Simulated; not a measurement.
# BrH3B2, PBEsol: a self-consistent calculation at fixed positions

Program: an electronic-structure code (development build), plane waves with its own PAW datasets. The cell is a known structure type with other elements put in, at an estimated volume. It was generated, and needn't be a real material.

## Input

Lengths are in Å, energies in eV and positions fractional. Keys for the starting density, mixing and convergence are left out.

```yaml
crystal:
  lattice:
    - [1.790103, 3.100549, 0.0]
    - [-1.790103, 3.100549, 0.0]
    - [0.0, 0.0, 6.07119]
  atoms:
    - { symbol: Br, position: [0.0, 0.0, 0.5] }
    - { symbol: H, position: [0.3333, 0.3334, 0.1455] }
    - { symbol: H, position: [0.6667, 0.6666, 0.8545] }
    - { symbol: H, position: [0.0, 0.0, 0.0] }
    - { symbol: B, position: [0.3333, 0.3334, 0.80057] }
    - { symbol: B, position: [0.6667, 0.6666, 0.19943] }
kpoints:
  mp_grid: { grid: [6, 6, 3], shift: [0.0, 0.0, 0.5] }
magnetization:
  spin_polarized: false
scf:
  occupations: { method: fermi_dirac }
  lower_state_search: "off"
hamiltonian:
  pseudopotentials: { kind: paw }
  xc: pbesol
basis:
  ecutwfc: 420
```

## Result

- Free energy: -3078.5964 eV per cell, -513.0994 eV per atom (its zero depends on the PAW datasets)
- Energy extrapolated to zero smearing: -3078.5593 eV per cell
- Valence electrons: 16
- k-points at the start of the run: 34
- Spin: not polarised

Electrons near each atom are the smooth valence density's integral over a sphere (radii in Å: Br 1.40, H 0.66, B 1.15). The spheres may overlap, only waves up to 11 Å⁻¹ are summed, and the values aren't ionic charges.

| Atom | Electrons |
|---|---|
| Br 1 | 5.94 |
| H 2 | 0.47 |
| H 3 | 0.47 |
| H 4 | 0.43 |
| B 5 | 1.95 |
| B 6 | 1.95 |

Long-wave Fourier components of the smooth valence density, as its integral over the cell times exp(-iG·r), in electrons:

| h k l | d, Å | Re | Im |
|---|---|---|---|
| 0 0 1 | 6.071 | -2.17 | 0.00 |
| 0 1 0 | 3.100 | 1.74 | 0.00 |
| 1 1 0 | 3.100 | 1.74 | 0.00 |
| 1 0 0 | 3.100 | 1.74 | 0.00 |
| 0 0 2 | 3.036 | 1.32 | 0.00 |
| 0 1 1 | 2.761 | -1.67 | 0.00 |
| 0 1 -1 | 2.761 | -3.29 | 0.00 |
| 1 1 1 | 2.761 | -3.29 | 0.00 |
| 1 1 -1 | 2.761 | -1.67 | 0.00 |
| 1 0 1 | 2.761 | -1.67 | 0.00 |
| 1 0 -1 | 2.761 | -3.29 | 0.00 |
| 0 1 2 | 2.169 | 1.80 | 0.00 |
| 0 1 -2 | 2.169 | 2.11 | 0.00 |
| 1 1 2 | 2.169 | 2.11 | 0.00 |

This state isn't known to be the ground state.
